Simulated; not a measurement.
# Ta2O5, a composed functional: a self-consistent calculation at fixed positions

Program: an electronic-structure code (development build), plane waves with its own PAW datasets. The cell is strained, with displaced atoms. It was generated, and needn't be a real material.

## Input

Lengths are in Å, energies in eV and positions fractional. Keys for the starting density, mixing and convergence are left out.

```yaml
crystal:
  lattice:
    - [2.60532539, 2.39233265, 0.00736943]
    - [2.59729893, -2.38340758, -0.0026377]
    - [1.81528568, -0.00871896, -5.65283363]
  atoms:
    - { symbol: Ta, position: [0.20577289, 0.22900317, 0.73066652] }
    - { symbol: Ta, position: [0.75992347, 0.7778975, 0.26520999] }
    - { symbol: O, position: [0.42196395, 0.05297932, 0.03789883] }
    - { symbol: O, position: [0.99190574, 0.65402308, 0.9178591] }
    - { symbol: O, position: [0.77832401, 0.39578986, 0.68255439] }
    - { symbol: O, position: [0.59228439, 0.2261472, 0.30847766] }
    - { symbol: O, position: [0.20071503, 0.82249172, 0.50044226] }
kpoints:
  mp_grid: { grid: [4, 4, 2], shift: [0, 0, 0] }
magnetization:
  spin_polarized: false
scf:
  occupations: { method: fermi_dirac }
hamiltonian:
  pseudopotentials: { kind: paw }
  xc:
    exchange: pbe
    correlation: pbe
    exx: { coeff: 0.384, omega: 0.103 }
basis:
  ecutwfc: 420
```

## Result

The hybrid ran on the mesh above. Its free energy and density were then corrected to a 5×5×3 mesh, by adding the change that a PBE run showed between the two meshes.

- Free energy: -22701.0881 eV per cell, -3243.0126 eV per atom (its zero depends on the PAW datasets)
- Valence electrons: 56
- k-points at the start of the run: 20
- Spin: not polarised

Electrons near each atom are the smooth valence density's integral over a sphere (radii in Å: Ta 1.40, O 0.95). The spheres may overlap, only waves up to 11 Å⁻¹ are summed, and the values aren't ionic charges.

| Atom | Electrons |
|---|---|
| Ta 1 | 12.18 |
| Ta 2 | 11.84 |
| O 3 | 5.80 |
| O 4 | 5.82 |
| O 5 | 6.14 |
| O 6 | 6.08 |
| O 7 | 5.84 |

Long-wave Fourier components of the smooth valence density, as its integral over the cell times exp(-iG·r), in electrons:

| h k l | d, Å | Re | Im |
|---|---|---|---|
| 0 0 1 | 5.654 | -1.63 | 1.37 |
| 1 0 0 | 3.446 | 1.27 | 1.02 |
| 0 1 0 | 3.431 | 3.08 | -1.02 |
| 1 0 1 | 3.261 | 10.3 | 9.16 |
| 0 1 1 | 3.259 | 10.4 | -6.09 |
| 0 0 2 | 2.827 | -7.13 | 1.07 |
| 1 0 -1 | 2.702 | -9.34 | -8.42 |
| 0 1 -1 | 2.689 | -6.48 | 6.73 |
| 1 1 1 | 2.576 | -2.21 | 3.21 |
| 1 1 0 | 2.477 | -8.26 | 1.15 |
| 0 1 2 | 2.455 | -0.80 | 7.81 |
| 1 0 2 | 2.451 | -1.25 | -7.88 |
| 1 -1 0 | 2.388 | -3.39 | -12.8 |
| 1 1 2 | 2.231 | -2.86 | 0.50 |

This state isn't known to be the ground state.
